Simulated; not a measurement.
# Ba2FeUO6, PBE: a self-consistent calculation at fixed positions

Program: an electronic-structure code (development build), plane waves with its own PAW datasets. The cell matches entry 1001094 of the Crystallography Open Database, at 1.009 times its volume per atom.

## Input

Lengths are in Å, energies in eV and positions fractional. Keys for the starting density, mixing and convergence are left out.

```yaml
crystal:
  lattice:
    - [0.0, 4.193514, 4.193514]
    - [4.193514, 0.0, 4.193514]
    - [4.193514, 4.193514, 0.0]
  atoms:
    - { symbol: Ba, position: [0.25, 0.25, 0.25] }
    - { symbol: Ba, position: [0.75, 0.75, 0.75] }
    - { symbol: Fe, position: [0.5, 0.5, 0.5] }
    - { symbol: U, position: [0.0, 0.0, 0.0] }
    - { symbol: O, position: [0.741, 0.259, 0.259] }
    - { symbol: O, position: [0.259, 0.741, 0.259] }
    - { symbol: O, position: [0.259, 0.741, 0.741] }
    - { symbol: O, position: [0.741, 0.259, 0.741] }
    - { symbol: O, position: [0.259, 0.259, 0.741] }
    - { symbol: O, position: [0.741, 0.741, 0.259] }
kpoints:
  mp_grid: { grid: [4, 4, 4], shift: [0.0, 0.0, 0.0] }
magnetization:
  spin_polarized: false
scf:
  occupations: { method: fermi_dirac }
  lower_state_search: "off"
hamiltonian:
  pseudopotentials: { kind: paw }
  xc: pbe
basis:
  ecutwfc: 420
```

## Result

- Free energy: -33886.0904 eV per cell, -3388.6090 eV per atom (its zero depends on the PAW datasets)
- Energy extrapolated to zero smearing: -33885.9978 eV per cell
- Valence electrons: 86
- k-points at the start of the run: 8
- Spin: not polarised

Electrons near each atom are the smooth valence density's integral over a sphere (radii in Å: Ba 1.40, Fe 1.40, U 1.40, O 0.95). The spheres may overlap, only waves up to 11 Å⁻¹ are summed, and the values aren't ionic charges.

| Atom | Electrons |
|---|---|
| Ba 1 | 7.36 |
| Ba 2 | 7.36 |
| Fe 3 | 16.06 |
| U 4 | 11.26 |
| O 5 | 5.65 |
| O 6 | 5.65 |
| O 7 | 5.65 |
| O 8 | 5.65 |
| O 9 | 5.65 |
| O 10 | 5.65 |

Long-wave Fourier components of the smooth valence density, as the integral over the cell of the density times exp(-iG·r), in electrons:

| h k l | d, Å | Re | Im |
|---|---|---|---|
| 0 0 1 | 4.842 | -6.22 | 0.00 |
| 0 1 0 | 4.842 | -6.22 | 0.00 |
| 1 0 0 | 4.842 | -6.22 | 0.00 |
| 1 1 1 | 4.842 | -6.22 | 0.00 |
| 0 1 1 | 4.194 | 21.0 | 0.00 |
| 1 0 1 | 4.194 | 21.0 | 0.00 |
| 1 1 0 | 4.194 | 21.0 | 0.00 |
| 0 1 -1 | 2.965 | 14.4 | 0.00 |
| 1 0 -1 | 2.965 | 14.4 | 0.00 |
| 1 1 2 | 2.965 | 14.4 | 0.00 |
| 1 -1 0 | 2.965 | 14.4 | 0.00 |
| 1 2 1 | 2.965 | 14.4 | 0.00 |
| 2 1 1 | 2.965 | 14.4 | 0.00 |
| 0 1 2 | 2.529 | -5.88 | 0.00 |

This state isn't known to be the ground state. Spin polarisation was switched off, and a magnetic state may lie much lower.
